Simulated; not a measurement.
# ScB2, ωPBEh: a self-consistent calculation at fixed positions

Program: an electronic-structure code (development build), plane waves with its own PAW datasets. The cell is strained, with displaced atoms. It was generated, and needn't be a real material.

## Input

Lengths are in Å, energies in eV and positions fractional. Keys for the starting density, mixing and convergence are left out.

```yaml
crystal:
  lattice:
    - [1.616688, 2.73256, -0.011783]
    - [-1.57941, 2.711037, -0.000373]
    - [-0.012749, -0.007843, 3.536783]
  atoms:
    - { symbol: Sc, position: [0.99941, 0.995565, 0.995288] }
    - { symbol: B, position: [0.310582, 0.361348, 0.491387] }
    - { symbol: B, position: [0.669186, 0.69569, 0.501821] }
kpoints:
  mp_grid: { grid: [4, 4, 3], shift: [0, 0, 0] }
magnetization:
  spin_polarized: false
scf:
  occupations: { method: gaussian, width: 0.1127 }
hamiltonian:
  pseudopotentials: { kind: paw }
  xc: wpbeh
basis:
  ecutwfc: 420
```

## Result

The hybrid ran on the mesh above. Its free energy and density were then corrected to a 6×7×5 mesh, by adding the change that a PBE run showed between the two meshes.

- Free energy: -2451.5780 eV per cell, -817.1927 eV per atom (its zero depends on the PAW datasets)
- Valence electrons: 17
- k-points at the start of the run: 26
- Spin: not polarised

Electrons near each atom are the smooth valence density's integral over a sphere (radii in Å: Sc 1.40, B 1.15). The spheres may overlap, only waves up to 11 Å⁻¹ are summed, and the values aren't ionic charges.

| Atom | Electrons |
|---|---|
| Sc 1 | 9.83 |
| B 2 | 3.14 |
| B 3 | 3.14 |

Long-wave Fourier components of the smooth valence density, as its integral over the cell times exp(-iG·r), in electrons:

| h k l | d, Å | Re | Im |
|---|---|---|---|
| 0 0 1 | 3.537 | 3.69 | 0.14 |
| 1 0 0 | 2.772 | 4.79 | -0.05 |
| 0 1 0 | 2.740 | 4.59 | 0.39 |
| 1 1 0 | 2.722 | 4.37 | 0.35 |
| 1 0 -1 | 2.191 | 5.19 | -0.09 |
| 1 0 1 | 2.173 | 5.03 | 0.20 |
| 0 1 1 | 2.170 | 5.13 | 0.15 |
| 0 1 -1 | 2.162 | 5.18 | -0.16 |
| 1 1 -1 | 2.162 | 5.22 | -0.10 |
| 1 1 1 | 2.152 | 5.25 | 0.19 |
| 0 0 2 | 1.768 | 3.82 | 0.22 |
| 1 -1 0 | 1.598 | 2.85 | -0.03 |
| 2 1 0 | 1.587 | 2.82 | 0.09 |
| 1 2 0 | 1.569 | 2.73 | 0.11 |

This state isn't known to be the ground state.
